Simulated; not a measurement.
# BaSnAg2Se4, a composed functional: a self-consistent calculation at fixed positions

Program: an electronic-structure code (development build), plane waves with its own PAW datasets. The cell is strained, with displaced atoms. It was generated, and needn't be a real material.

## Input

Lengths are in Å, energies in eV and positions fractional. Keys for the starting density, mixing and convergence are left out.

```yaml
crystal:
  lattice:
    - [-3.504432, 3.480008, 4.056976]
    - [3.498376, -3.503506, 4.072944]
    - [3.480149, 3.480467, -4.078112]
  atoms:
    - { symbol: Ba, position: [0.002162, 0.013553, 0.003369] }
    - { symbol: Sn, position: [0.504017, 0.503278, 0.00136] }
    - { symbol: Ag, position: [0.692835, 0.186281, 0.489956] }
    - { symbol: Ag, position: [0.315645, 0.813049, 0.505076] }
    - { symbol: Se, position: [0.514934, 0.545747, 0.399633] }
    - { symbol: Se, position: [0.131822, 0.119648, 0.606826] }
    - { symbol: Se, position: [0.482245, 0.891331, 0.027673] }
    - { symbol: Se, position: [0.867346, 0.472117, 0.998735] }
kpoints:
  mp_grid: { grid: [4, 4, 4], shift: [0.5, 0.0, 0.0] }
magnetization:
  spin_polarized: false
scf:
  occupations: { method: fermi_dirac }
  lower_state_search: "off"
hamiltonian:
  pseudopotentials: { kind: paw }
  xc: { exchange: { slater: 0.82, b88: 0.18 }, correlation: pbesol }
basis:
  ecutwfc: 420
```

## Result

- Free energy: -48054.1987 eV per cell, -6006.7748 eV per atom (its zero depends on the PAW datasets)
- Energy extrapolated to zero smearing: -48054.1957 eV per cell
- Valence electrons: 126
- k-points at the start of the run: 32
- Spin: not polarised

Electrons near each atom are the smooth valence density's integral over a sphere (radii in Å: Ba 1.40, Sn 1.40, Ag 1.40, Se 1.40). The spheres may overlap, only waves up to 11 Å⁻¹ are summed, and the values aren't ionic charges.

| Atom | Electrons |
|---|---|
| Ba 1 | 7.36 |
| Sn 2 | 12.60 |
| Ag 3 | 18.18 |
| Ag 4 | 18.17 |
| Se 5 | 15.23 |
| Se 6 | 15.18 |
| Se 7 | 15.24 |
| Se 8 | 15.17 |

Long-wave Fourier components of the smooth valence density, as its integral over the cell times exp(-iG·r), in electrons:

| h k l | d, Å | Re | Im |
|---|---|---|---|
| 0 1 -1 | 5.303 | -26.0 | -1.88 |
| 1 0 -1 | 5.299 | -0.92 | -0.97 |
| 0 1 0 | 5.291 | 2.06 | 0.49 |
| 1 0 0 | 5.272 | -25.9 | 0.32 |
| 1 -1 0 | 4.945 | -10.1 | 1.94 |
| 0 0 1 | 4.911 | -9.46 | -2.54 |
| 1 1 -1 | 4.065 | -35.6 | -0.25 |
| 1 -1 -1 | 3.489 | 0.00 | -5.03 |
| 1 -1 1 | 3.480 | 6.31 | -0.19 |
| 0 2 -1 | 3.145 | 30.4 | 32.7 |
| 1 1 -2 | 3.140 | 31.4 | -35.0 |
| 2 0 -1 | 3.135 | 26.9 | 31.3 |
| 1 1 0 | 3.123 | 26.7 | -33.9 |
| 1 -2 0 | 2.920 | -9.59 | 17.7 |

This state isn't known to be the ground state.
